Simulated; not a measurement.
# Br4Fe2I4Rb4, r2SCAN: a self-consistent calculation at fixed positions

Program: an electronic-structure code (development build), plane waves with its own PAW datasets. The cell is a known structure type with other elements put in, at an estimated volume. It was generated, and needn't be a real material.

## Input

Lengths are in Å, energies in eV and positions fractional. Keys for the starting density, mixing and convergence are left out.

```yaml
crystal:
  lattice:
    - [-11.580191, 0.0, 0.0]
    - [0.0, -5.918556, 4.157017]
    - [0.0, 5.918556, 4.157017]
  atoms:
    - { symbol: Br, position: [0.25, 0.3625, 0.5177] }
    - { symbol: Br, position: [0.75, 0.5177, 0.3625] }
    - { symbol: Fe, position: [0.25, 0.30337, 0.84703], spin: 4.0 }
    - { symbol: Fe, position: [0.75, 0.84703, 0.30337], spin: 4.0 }
    - { symbol: I, position: [0.05918, 0.47299, 0.05031] }
    - { symbol: I, position: [0.94082, 0.05031, 0.47299] }
    - { symbol: I, position: [0.44082, 0.47299, 0.05031] }
    - { symbol: I, position: [0.55918, 0.05031, 0.47299] }
    - { symbol: Br, position: [0.25, 0.9227, 0.7705] }
    - { symbol: Br, position: [0.75, 0.7705, 0.9227] }
    - { symbol: Rb, position: [0.0, 0.6122, 0.6122] }
    - { symbol: Rb, position: [0.5, 0.6122, 0.6122] }
    - { symbol: Rb, position: [0.25, 0.8931, 0.2501] }
    - { symbol: Rb, position: [0.75, 0.2501, 0.8931] }
kpoints:
  mp_grid: { grid: [2, 3, 3], shift: [0.0, 0.0, 0.0] }
magnetization:
  spin_polarized: true
scf:
  occupations: { method: cold, width: 0.1438 }
hamiltonian:
  pseudopotentials: { kind: paw }
  xc: r2scan
basis:
  ecutwfc: 500
```

## Result

- Free energy: -63385.3846 eV per cell, -4527.5275 eV per atom (its zero depends on the PAW datasets)
- Energy extrapolated to zero smearing: -63385.3846 eV per cell
- Valence electrons: 164
- k-points at the start of the run: 10 (the crystal's symmetry wasn't imposed)
- Spin: collinear
- Total spin moment of the cell: about 8.0 μB

Electrons near each atom are the smooth valence density's integral over a sphere (radii in Å: Br 1.40, Fe 1.40, I 1.40, Rb 1.40). The spheres may overlap, only waves up to 11 Å⁻¹ are summed, and the values aren't ionic charges. The spin moments are the program's own, from other spheres that don't overlap.

| Atom | Electrons | Spin moment, μB |
|---|---|---|
| Br 1 | 6.12 | 0.05 |
| Br 2 | 6.12 | 0.05 |
| Fe 3 | 14.93 | 3.52 |
| Fe 4 | 14.93 | 3.52 |
| I 5 | 15.13 | 0.04 |
| I 6 | 15.13 | 0.04 |
| I 7 | 15.13 | 0.04 |
| I 8 | 15.13 | 0.04 |
| Br 9 | 6.10 | 0.04 |
| Br 10 | 6.10 | 0.04 |
| Rb 11 | 7.46 | 0.00 |
| Rb 12 | 7.46 | 0.00 |
| Rb 13 | 7.45 | 0.00 |
| Rb 14 | 7.45 | 0.00 |

Long-wave Fourier components of the smooth valence density, as its integral over the cell times exp(-iG·r), in electrons:

| h k l | d, Å | Re | Im |
|---|---|---|---|
| 0 0 1 | 6.803 | -6.78 | -4.78 |
| 0 1 0 | 6.803 | -6.78 | -4.78 |
| 0 1 -1 | 5.919 | -61.2 | 0.00 |
| 1 0 1 | 5.866 | 20.2 | -21.8 |
| 1 0 -1 | 5.866 | -20.2 | -21.8 |
| 1 1 0 | 5.866 | -20.2 | 21.8 |
| 1 -1 0 | 5.866 | 20.2 | 21.8 |
| 2 0 0 | 5.790 | -7.94 | 0.00 |
| 1 1 -1 | 5.270 | -6.65 | -0.02 |
| 1 -1 1 | 5.270 | 6.65 | 0.02 |
| 2 0 1 | 4.409 | -14.7 | -1.51 |
| 2 0 -1 | 4.409 | -14.6 | 1.43 |
| 2 1 0 | 4.409 | -14.7 | -1.51 |
| 2 -1 0 | 4.409 | -14.6 | 1.43 |

This state isn't known to be the ground state.
